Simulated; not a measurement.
# Na6S8P2, PBE: a self-consistent calculation at fixed positions

Program: an electronic-structure code (development build), plane waves with its own PAW datasets. The cell is a crystal's, with a point defect. It was generated, and needn't be a real material.

## Input

Lengths are in Å, energies in eV and positions fractional. Keys for the starting density, mixing and convergence are left out.

```yaml
crystal:
  lattice:
    - [6.857025, -0.06858, 0.037636]
    - [-0.06858, 6.738387, 0.090968]
    - [0.03831, 0.092596, 7.137102]
  atoms:
    - { symbol: Na, position: [0.989718, 0.508363, 0.438291] }
    - { symbol: Na, position: [0.499362, 0.977399, 0.514446] }
    - { symbol: S, position: [0.489288, 0.990079, 0.076001] }
    - { symbol: Na, position: [0.030827, 0.537419, 0.972617] }
    - { symbol: Na, position: [0.010191, 0.96962, 0.9873] }
    - { symbol: Na, position: [0.486341, 0.509515, 0.525429] }
    - { symbol: P, position: [0.990795, 0.999936, 0.504343] }
    - { symbol: P, position: [0.500855, 0.497031, 0.992696] }
    - { symbol: S, position: [0.308724, 0.331154, 0.167044] }
    - { symbol: S, position: [0.335192, 0.669709, 0.855407] }
    - { symbol: Na, position: [0.682992, 0.689155, 0.159505] }
    - { symbol: S, position: [0.651778, 0.323378, 0.809369] }
    - { symbol: S, position: [0.85882, 0.156413, 0.332941] }
    - { symbol: S, position: [0.812535, 0.758935, 0.699258] }
    - { symbol: S, position: [0.209878, 0.851056, 0.37038] }
    - { symbol: S, position: [0.1768, 0.215011, 0.681829] }
kpoints:
  mp_grid: { grid: [3, 3, 3], shift: [0.0, 0.5, 0.5] }
magnetization:
  spin_polarized: false
scf:
  occupations: { method: fermi_dirac }
  lower_state_search: "off"
hamiltonian:
  pseudopotentials: { kind: paw }
  xc: pbe
basis:
  ecutwfc: 420
```

## Result

- Free energy: -17650.6750 eV per cell, -1103.1672 eV per atom (its zero depends on the PAW datasets)
- Energy extrapolated to zero smearing: -17650.5470 eV per cell
- Valence electrons: 112
- k-points at the start of the run: 14
- Spin: not polarised

Electrons near each atom are the smooth valence density's integral over a sphere (radii in Å: Na 1.40, S 1.32, P 1.39). The spheres may overlap, only waves up to 11 Å⁻¹ are summed, and the values aren't ionic charges.

| Atom | Electrons |
|---|---|
| Na 1 | 8.33 |
| Na 2 | 8.36 |
| S 3 | 5.04 |
| Na 4 | 8.42 |
| Na 5 | 8.21 |
| Na 6 | 8.29 |
| P 7 | 5.34 |
| P 8 | 5.59 |
| S 9 | 5.36 |
| S 10 | 5.64 |
| Na 11 | 8.69 |
| S 12 | 5.39 |
| S 13 | 5.69 |
| S 14 | 5.21 |
| S 15 | 5.46 |
| S 16 | 5.23 |

Long-wave Fourier components of the smooth valence density, as its integral over the cell times exp(-iG·r), in electrons:

| h k l | d, Å | Re | Im |
|---|---|---|---|
| 0 0 1 | 7.135 | -0.79 | -1.96 |
| 1 0 0 | 6.856 | 0.76 | -0.98 |
| 0 1 0 | 6.736 | -6.03 | 8.69 |
| 1 0 1 | 4.971 | 6.02 | -0.58 |
| 0 1 1 | 4.964 | -1.47 | 1.45 |
| 1 0 -1 | 4.916 | 2.38 | 1.04 |
| 1 -1 0 | 4.854 | 6.27 | 0.48 |
| 0 1 -1 | 4.834 | -5.60 | 6.84 |
| 1 1 0 | 4.756 | -3.32 | -1.74 |
| 1 -1 -1 | 4.035 | 4.50 | -3.48 |
| 1 1 1 | 4.007 | -1.73 | 10.1 |
| 1 -1 1 | 3.993 | 9.32 | -0.68 |
| 1 1 -1 | 3.910 | 5.84 | -1.00 |
| 0 0 2 | 3.567 | 24.1 | 0.21 |

This state isn't known to be the ground state.
